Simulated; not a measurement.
# Bi2Au2Sr2, PBE: a self-consistent calculation at fixed positions

Program: an electronic-structure code (development build), plane waves with its own PAW datasets. The cell is a known structure type with other elements put in, then strained and with its atoms displaced. It was generated, and needn't be a real material.

## Input

Lengths are in Å, energies in eV and positions fractional. Keys for the starting density, mixing and convergence are left out.

```yaml
crystal:
  lattice:
    - [2.464736, 4.176583, 0.030428]
    - [-2.489943, 4.191136, -0.027821]
    - [0.110168, 0.002847, 9.105439]
  atoms:
    - { symbol: Bi, position: [0.340442, 0.31436, 0.739756] }
    - { symbol: Bi, position: [0.670187, 0.669102, 0.251585] }
    - { symbol: Au, position: [0.00671, 0.000345, 0.999152] }
    - { symbol: Au, position: [0.01098, 0.998017, 0.502978] }
    - { symbol: Sr, position: [0.326521, 0.320343, 0.241281] }
    - { symbol: Sr, position: [0.64512, 0.667942, 0.754072] }
kpoints:
  mp_grid: { grid: [4, 4, 2], shift: [0.5, 0.0, 0.5] }
magnetization:
  spin_polarized: false
scf:
  occupations: { method: fermi_dirac }
  lower_state_search: "off"
hamiltonian:
  pseudopotentials: { kind: paw }
  xc: pbe
basis:
  ecutwfc: 420
```

## Result

- Free energy: -58178.6900 eV per cell, -9696.4483 eV per atom (its zero depends on the PAW datasets)
- Energy extrapolated to zero smearing: -58178.6488 eV per cell
- Valence electrons: 88
- k-points at the start of the run: 16
- Spin: not polarised

Electrons near each atom are the smooth valence density's integral over a sphere (radii in Å: Bi 1.40, Au 1.40, Sr 1.40). The spheres may overlap, only waves up to 11 Å⁻¹ are summed, and the values aren't ionic charges.

| Atom | Electrons |
|---|---|
| Bi 1 | 13.00 |
| Bi 2 | 13.00 |
| Au 3 | 17.65 |
| Au 4 | 17.62 |
| Sr 5 | 8.23 |
| Sr 6 | 8.24 |

Long-wave Fourier components of the smooth valence density, as the integral over the cell of the density times exp(-iG·r), in electrons:

| h k l | d, Å | Re | Im |
|---|---|---|---|
| 0 0 1 | 9.104 | -0.31 | 0.41 |
| 0 0 2 | 4.552 | -5.12 | -2.01 |
| 0 1 0 | 4.274 | 14.5 | -0.55 |
| 1 0 0 | 4.252 | 12.0 | -1.91 |
| 1 1 0 | 4.184 | 11.7 | -2.50 |
| 0 1 -1 | 3.899 | -7.25 | -0.76 |
| 1 0 1 | 3.883 | 7.38 | -0.47 |
| 0 1 1 | 3.839 | 7.38 | 1.01 |
| 1 0 -1 | 3.822 | -6.95 | 1.77 |
| 1 1 1 | 3.803 | -6.21 | 1.17 |
| 1 1 -1 | 3.800 | 6.55 | -1.47 |
| 0 1 -2 | 3.148 | 38.0 | 0.47 |
| 1 0 2 | 3.140 | 36.2 | -0.99 |
| 0 1 2 | 3.085 | 33.7 | 0.68 |

This state isn't known to be the ground state.
